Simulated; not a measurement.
# Ir2Si2YbSr2Au4, r2SCAN: a self-consistent calculation at fixed positions

Program: an electronic-structure code (development build), plane waves with its own PAW datasets. The cell is a stack of two films. It was generated, and needn't be a real material.

## Input

Lengths are in Å, energies in eV and positions fractional. Keys for the starting density, mixing and convergence are left out.

```yaml
crystal:
  lattice:
    - [5.893903, -0.052053, 0.006311]
    - [1.67418, -4.087869, -0.011028]
    - [0.011277, 0.033065, 10.260441]
  atoms:
    - { symbol: Ir, position: [0.564244, 0.163139, 0.202046] }
    - { symbol: Ir, position: [0.438414, 0.709269, 0.032454] }
    - { symbol: Si, position: [0.237075, 0.297167, 0.076619] }
    - { symbol: Si, position: [0.771388, 0.541446, 0.163338] }
    - { symbol: Yb, position: [0.150801, 0.83105, 0.277231] }
    - { symbol: Sr, position: [0.636038, 0.956615, 0.842133] }
    - { symbol: Sr, position: [0.342788, 0.096124, 0.487513] }
    - { symbol: Au, position: [0.960549, 0.762572, 0.508492] }
    - { symbol: Au, position: [0.284921, 0.567426, 0.727073] }
    - { symbol: Au, position: [0.076189, 0.226841, 0.838586] }
    - { symbol: Au, position: [0.754174, 0.374147, 0.628417] }
kpoints:
  mp_grid: { grid: [4, 5, 2], shift: [0.0, 0.0, 0.0] }
magnetization:
  spin_polarized: false
scf:
  occupations: { method: fermi_dirac }
  lower_state_search: standard
hamiltonian:
  pseudopotentials: { kind: paw }
  xc: r2scan
basis:
  ecutwfc: 500
```

## Result

- Free energy: -98749.2656 eV per cell, -8977.2060 eV per atom (its zero depends on the PAW datasets)
- Energy extrapolated to zero smearing: -98749.1538 eV per cell
- Valence electrons: 162
- k-points at the start of the run: 22
- Spin: not polarised

Electrons near each atom are the smooth valence density's integral over a sphere (radii in Å: Ir 1.40, Si 1.40, Yb 1.40, Sr 1.40, Au 1.40). The spheres may overlap, only waves up to 11 Å⁻¹ are summed, and the values aren't ionic charges.

| Atom | Electrons |
|---|---|
| Ir 1 | 16.13 |
| Ir 2 | 16.18 |
| Si 3 | 3.80 |
| Si 4 | 3.58 |
| Yb 5 | 22.12 |
| Sr 6 | 8.17 |
| Sr 7 | 8.10 |
| Au 8 | 17.98 |
| Au 9 | 17.95 |
| Au 10 | 17.94 |
| Au 11 | 17.91 |

Long-wave Fourier components of the smooth valence density, as its integral over the cell times exp(-iG·r), in electrons:

| h k l | d, Å | Re | Im |
|---|---|---|---|
| 0 0 1 | 10.260 | -6.01 | 8.29 |
| 1 0 0 | 5.434 | 4.23 | -20.4 |
| 0 0 2 | 5.130 | -20.7 | -11.1 |
| 1 0 1 | 4.811 | -30.4 | -0.54 |
| 1 0 -1 | 4.794 | -18.0 | -17.7 |
| 1 1 0 | 4.111 | 22.7 | 6.09 |
| 0 1 0 | 4.073 | 0.97 | 10.5 |
| 1 1 -1 | 3.820 | -18.0 | -9.37 |
| 1 1 1 | 3.812 | 10.5 | -27.3 |
| 0 1 -1 | 3.794 | -16.0 | 19.6 |
| 0 1 1 | 3.777 | 21.8 | -32.6 |
| 1 0 2 | 3.739 | 16.6 | 36.3 |
| 1 0 -2 | 3.722 | -20.5 | -3.75 |
| 0 0 3 | 3.420 | -13.2 | 14.0 |

This state isn't known to be the ground state.
